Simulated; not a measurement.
# Tb3Pd3Cd3, r2SCAN +U: a self-consistent calculation at fixed positions

Program: an electronic-structure code (development build), plane waves with its own PAW datasets. The cell is a known structure type with other elements put in, at an estimated volume. It was generated, and needn't be a real material.

## Input

Lengths are in Å, energies in eV and positions fractional. Keys for the starting density, mixing and convergence are left out.

```yaml
crystal:
  lattice:
    - [3.766398, 6.523589, 0.0]
    - [-3.766398, 6.523589, 0.0]
    - [0.0, 0.0, 3.66484]
  symmetry: { detect: false, time_reversal: true }
  atoms:
    - { symbol: Tb, position: [0.585, 0.415, 0.5] }
    - { symbol: Tb, position: [0.415, 0.0, 0.5] }
    - { symbol: Tb, position: [0.0, 0.585, 0.5] }
    - { symbol: Pd, position: [0.0, 0.0, 0.5] }
    - { symbol: Cd, position: [0.245, 0.755, 0.0] }
    - { symbol: Cd, position: [0.755, 0.0, 0.0] }
    - { symbol: Cd, position: [0.0, 0.245, 0.0] }
    - { symbol: Pd, position: [0.3333, 0.3334, 0.0] }
    - { symbol: Pd, position: [0.6667, 0.6666, 0.0] }
kpoints:
  mp_grid: { grid: [3, 3, 5], shift: [0.0, 0.0, 0.0] }
magnetization:
  spin_polarized: false
scf:
  occupations: { method: fermi_dirac }
hamiltonian:
  pseudopotentials: { kind: paw }
  xc: r2scan
  hubbard:
    projectors: all-electron-ortho-atomic
    sites: [{ species: Tb, l: f, u_eff: 2.57 }]
basis:
  ecutwfc: 500
```

## Result

- Free energy: -75620.1150 eV per cell, -8402.2350 eV per atom (its zero depends on the PAW datasets)
- Energy extrapolated to zero smearing: -75619.9487 eV per cell
- Valence electrons: 171
- k-points at the start of the run: 23
- Spin: not polarised

Electrons near each atom are the smooth valence density's integral over a sphere (radii in Å: Tb 1.40, Pd 1.40, Cd 1.40). The spheres may overlap, only waves up to 11 Å⁻¹ are summed, and the values aren't ionic charges.

| Atom | Electrons |
|---|---|
| Tb 1 | 16.81 |
| Tb 2 | 16.81 |
| Tb 3 | 16.81 |
| Pd 4 | 17.63 |
| Cd 5 | 19.01 |
| Cd 6 | 19.01 |
| Cd 7 | 19.00 |
| Pd 8 | 17.47 |
| Pd 9 | 17.47 |

Eigenvalues of the Hubbard occupation matrices (for one spin):

- Tb 1 4f: 0.03 0.04 0.06 1.00 1.00 1.00 1.00
- Tb 2 4f: 0.03 0.04 0.06 1.00 1.00 1.00 1.00
- Tb 3 4f: 0.03 0.04 0.06 1.00 1.00 1.00 1.00

Long-wave Fourier components of the smooth valence density, as its integral over the cell times exp(-iG·r), in electrons:

| h k l | d, Å | Re | Im |
|---|---|---|---|
| 0 1 0 | 6.524 | 7.28 | 0.00 |
| 1 0 0 | 6.524 | 7.30 | 0.00 |
| 1 1 0 | 6.524 | 7.30 | 0.00 |
| 1 -1 0 | 3.766 | 9.74 | 4.34 |
| 1 2 0 | 3.766 | 9.74 | 4.34 |
| 2 1 0 | 3.766 | 9.73 | -4.34 |
| 0 0 1 | 3.665 | 19.3 | 0.00 |
| 0 2 0 | 3.262 | 9.94 | 0.00 |
| 2 0 0 | 3.262 | 9.91 | 0.00 |
| 2 2 0 | 3.262 | 9.91 | 0.00 |
| 0 1 1 | 3.195 | -1.00 | 0.00 |
| 0 1 -1 | 3.195 | -1.00 | 0.00 |
| 1 0 1 | 3.195 | -0.99 | 0.00 |
| 1 0 -1 | 3.195 | -0.99 | 0.00 |

This state isn't known to be the ground state.
